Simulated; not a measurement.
# Cu2Si2Sm2, PBE +U: a self-consistent calculation at fixed positions

Program: an electronic-structure code (development build), plane waves with its own PAW datasets. The cell is strained, with displaced atoms. It was generated, and needn't be a real material.

## Input

Lengths are in Å, energies in eV and positions fractional. Keys for the starting density, mixing and convergence are left out.

```yaml
crystal:
  lattice:
    - [4.219865, -0.067307, -0.078787]
    - [-2.168222, 3.661257, 0.015648]
    - [-0.144376, -0.050245, 7.775353]
  atoms:
    - { symbol: Cu, position: [0.280868, 0.646615, 0.23915], spin: 1.0 }
    - { symbol: Cu, position: [0.606523, 0.307671, 0.74349], spin: -1.0 }
    - { symbol: Si, position: [0.366876, 0.658037, 0.768159] }
    - { symbol: Si, position: [0.653923, 0.32677, 0.235568] }
    - { symbol: Sm, position: [0.028836, 0.011639, 0.022726], spin: 5.0 }
    - { symbol: Sm, position: [0.008119, 0.046595, 0.487865], spin: -5.0 }
kpoints:
  mp_grid: { grid: [5, 5, 3], shift: [0.5, 0.5, 0.5] }
magnetization:
  spin_polarized: true
scf:
  occupations: { method: fermi_dirac, width: 0.0331 }
hamiltonian:
  pseudopotentials: { kind: paw }
  xc: pbe
  hubbard:
    projectors: all-electron-ortho-atomic
    sites:
      - { species: Cu, l: d, u_eff: 4.87 }
      - { species: Sm, l: f, u_eff: 4.0 }
basis:
  ecutwfc: 420
```

## Result

- Free energy: -31010.2661 eV per cell, -5168.3777 eV per atom (its zero depends on the PAW datasets)
- Energy extrapolated to zero smearing: -31010.2513 eV per cell
- Valence electrons: 78
- k-points at the start of the run: 38
- Spin: collinear
- Total spin moment of the cell: about -0.3 μB

Electrons near each atom are the smooth valence density's integral over a sphere (radii in Å: Cu 1.40, Si 1.40, Sm 1.40). The spheres may overlap, only waves up to 11 Å⁻¹ are summed, and the values aren't ionic charges. The spin moments are the program's own, from other spheres that don't overlap.

| Atom | Electrons | Spin moment, μB |
|---|---|---|
| Cu 1 | 18.84 | 0.00 |
| Cu 2 | 18.74 | -0.01 |
| Si 3 | 3.40 | -0.01 |
| Si 4 | 3.57 | 0.00 |
| Sm 5 | 13.75 | 5.28 |
| Sm 6 | 13.72 | -5.51 |

Long-wave Fourier components of the smooth valence density, as the integral over the cell of the density times exp(-iG·r), in electrons:

| h k l | d, Å | Re | Im |
|---|---|---|---|
| 0 0 1 | 7.771 | 1.10 | -3.10 |
| 0 0 2 | 3.885 | -14.9 | -4.84 |
| 1 -1 0 | 3.697 | 3.76 | -1.78 |
| 0 1 0 | 3.626 | 3.09 | -6.03 |
| 1 0 0 | 3.595 | 2.63 | -7.88 |
| 1 -1 -1 | 3.373 | -23.8 | -5.74 |
| 1 0 -1 | 3.312 | 22.2 | 8.59 |
| 1 -1 1 | 3.306 | 22.7 | 1.94 |
| 0 1 -1 | 3.304 | -23.8 | 1.82 |
| 0 1 1 | 3.268 | 23.2 | 5.12 |
| 1 0 1 | 3.215 | -22.4 | -13.6 |
| 1 -1 -2 | 2.714 | 29.4 | 3.38 |
| 1 0 -2 | 2.691 | 30.6 | 2.85 |
| 0 1 -2 | 2.670 | 28.1 | -1.16 |

This state isn't known to be the ground state. An open f shell has many self-consistent states, and a run often ends in a higher one.
